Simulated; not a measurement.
# Ni2Fe4O8, PBE +U: a self-consistent calculation at fixed positions

Program: an electronic-structure code (development build), plane waves with its own PAW datasets. The cell is a known structure type with other elements put in, at an estimated volume. It was generated, and needn't be a real material.

## Input

Lengths are in Å, energies in eV and positions fractional. Keys for the starting density, mixing and convergence are left out.

```yaml
crystal:
  lattice:
    - [0.0, 4.04364518, 4.04364518]
    - [4.04364518, 0.0, 4.04364518]
    - [4.04364518, 4.04364518, 0.0]
  atoms:
    - { symbol: Ni, position: [0.125, 0.125, 0.125], spin: 2.0 }
    - { symbol: Ni, position: [0.875, 0.875, 0.875], spin: 2.0 }
    - { symbol: Fe, position: [0.5, 0.5, 0.5], spin: 4.0 }
    - { symbol: Fe, position: [0.0, 0.5, 0.5], spin: 4.0 }
    - { symbol: Fe, position: [0.5, 0.5, 0.0], spin: 4.0 }
    - { symbol: Fe, position: [0.5, 0.0, 0.5], spin: 4.0 }
    - { symbol: O, position: [0.2666, 0.2666, 0.2666] }
    - { symbol: O, position: [0.2998, 0.7334, 0.7334] }
    - { symbol: O, position: [0.2666, 0.2666, 0.7002] }
    - { symbol: O, position: [0.7334, 0.2998, 0.7334] }
    - { symbol: O, position: [0.7002, 0.2666, 0.2666] }
    - { symbol: O, position: [0.7334, 0.7334, 0.7334] }
    - { symbol: O, position: [0.2666, 0.7002, 0.2666] }
    - { symbol: O, position: [0.7334, 0.7334, 0.2998] }
kpoints:
  mp_grid: { grid: [4, 4, 4], shift: [0.0, 0.0, 0.0] }
magnetization:
  spin_polarized: true
scf:
  occupations: { method: fermi_dirac }
hamiltonian:
  pseudopotentials: { kind: paw }
  xc: pbe
  hubbard:
    projectors: all-electron-ortho-atomic
    sites:
      - { species: Fe, l: d, u_eff: 2.61 }
      - { species: Ni, l: d, u_eff: 1.79 }
      - { species: O, l: p, u_eff: 5.8 }
basis:
  ecutwfc: 420
```

## Result

- Free energy: -34110.3032 eV per cell, -2436.4502 eV per atom (its zero depends on the PAW datasets)
- Energy extrapolated to zero smearing: -34110.3004 eV per cell
- Valence electrons: 148
- k-points at the start of the run: 36 (the crystal's symmetry wasn't imposed)
- Spin: collinear
- Total spin moment of the cell: about 16.0 μB

Electrons near each atom are the smooth valence density's integral over a sphere (radii in Å: Ni 1.38, Fe 1.40, O 0.95). The spheres may overlap, only waves up to 11 Å⁻¹ are summed, and the values aren't ionic charges. The spin moments are the program's own, from other spheres that don't overlap.

| Atom | Electrons | Spin moment, μB |
|---|---|---|
| Ni 1 | 17.56 | -1.56 |
| Ni 2 | 17.56 | -1.56 |
| Fe 3 | 16.84 | 3.91 |
| Fe 4 | 16.84 | 3.91 |
| Fe 5 | 16.84 | 3.90 |
| Fe 6 | 16.84 | 3.90 |
| O 7 | 5.94 | 0.23 |
| O 8 | 5.94 | 0.23 |
| O 9 | 5.94 | 0.23 |
| O 10 | 5.94 | 0.23 |
| O 11 | 5.94 | 0.23 |
| O 12 | 5.94 | 0.23 |
| O 13 | 5.95 | 0.26 |
| O 14 | 5.95 | 0.26 |

Long-wave Fourier components of the smooth valence density, as its integral over the cell times exp(-iG·r), in electrons:

| h k l | d, Å | Re | Im |
|---|---|---|---|
| 0 0 1 | 4.669 | -11.4 | 0.01 |
| 0 1 0 | 4.669 | -11.4 | -0.01 |
| 1 0 0 | 4.669 | -11.4 | 0.00 |
| 1 1 1 | 4.669 | 11.4 | 0.00 |
| 0 1 1 | 4.044 | -0.03 | 0.00 |
| 0 1 -1 | 2.859 | 27.7 | -0.08 |
| 1 0 -1 | 2.859 | 27.7 | -0.04 |
| 1 1 2 | 2.859 | -27.7 | -0.04 |
| 1 2 1 | 2.859 | -27.7 | 0.04 |
| 1 -1 0 | 2.859 | 27.7 | 0.04 |
| 2 1 1 | 2.859 | -27.8 | 0.00 |
| 1 2 2 | 2.438 | -34.8 | 0.00 |
| 2 1 2 | 2.438 | -34.9 | 0.00 |
| 0 1 2 | 2.438 | -34.9 | -0.05 |

This state isn't known to be the ground state.
